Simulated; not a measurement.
# SrGe2Se2, LDA: a self-consistent calculation at fixed positions

Program: an electronic-structure code (development build), plane waves with its own PAW datasets. The cell is a known structure type with other elements put in, at an estimated volume. It was generated, and needn't be a real material.

## Input

Lengths are in Å, energies in eV and positions fractional. Keys for the starting density, mixing and convergence are left out.

```yaml
crystal:
  lattice:
    - [0.0, 4.549294, 0.0]
    - [4.549294, 0.0, 0.0]
    - [2.274647, 2.274647, -5.801348]
  atoms:
    - { symbol: Sr, position: [0.0, 0.0, 0.0] }
    - { symbol: Ge, position: [0.391, 0.391, 0.218] }
    - { symbol: Ge, position: [0.609, 0.609, 0.782] }
    - { symbol: Se, position: [0.75, 0.25, 0.5] }
    - { symbol: Se, position: [0.25, 0.75, 0.5] }
kpoints:
  mp_grid: { grid: [4, 4, 3], shift: [0.0, 0.0, 0.0] }
magnetization:
  spin_polarized: false
scf:
  occupations: { method: gaussian, width: 0.1121 }
  lower_state_search: "off"
hamiltonian:
  pseudopotentials: { kind: paw }
  xc: lda
basis:
  ecutwfc: 420
```

## Result

- Free energy: -22643.2045 eV per cell, -4528.6409 eV per atom (its zero depends on the PAW datasets)
- Energy extrapolated to zero smearing: -22643.1919 eV per cell
- Valence electrons: 70
- k-points at the start of the run: 17
- Spin: not polarised

Electrons near each atom are the smooth valence density's integral over a sphere (radii in Å: Sr 1.40, Ge 1.40, Se 1.40). The spheres may overlap, only waves up to 11 Å⁻¹ are summed, and the values aren't ionic charges.

| Atom | Electrons |
|---|---|
| Sr 1 | 7.97 |
| Ge 2 | 12.76 |
| Ge 3 | 12.76 |
| Se 4 | 14.91 |
| Se 5 | 14.91 |

Long-wave Fourier components of the smooth valence density, as its integral over the cell times exp(-iG·r), in electrons:

| h k l | d, Å | Re | Im |
|---|---|---|---|
| 0 0 1 | 5.801 | -15.8 | 0.00 |
| 0 1 0 | 4.235 | -11.2 | 0.00 |
| 0 1 1 | 4.235 | -11.2 | 0.00 |
| 1 0 0 | 4.235 | -11.2 | 0.00 |
| 1 0 1 | 4.235 | -11.2 | 0.00 |
| 1 1 1 | 3.217 | 2.20 | 0.00 |
| 1 -1 0 | 3.217 | 2.16 | 0.00 |
| 0 1 2 | 2.947 | 13.3 | 0.00 |
| 0 1 -1 | 2.947 | 13.3 | 0.00 |
| 1 0 2 | 2.947 | 13.3 | 0.00 |
| 1 0 -1 | 2.947 | 13.3 | 0.00 |
| 0 0 2 | 2.901 | 8.39 | 0.00 |
| 1 1 0 | 2.813 | 28.8 | 0.00 |
| 1 1 2 | 2.813 | 28.8 | 0.00 |

This state isn't known to be the ground state.
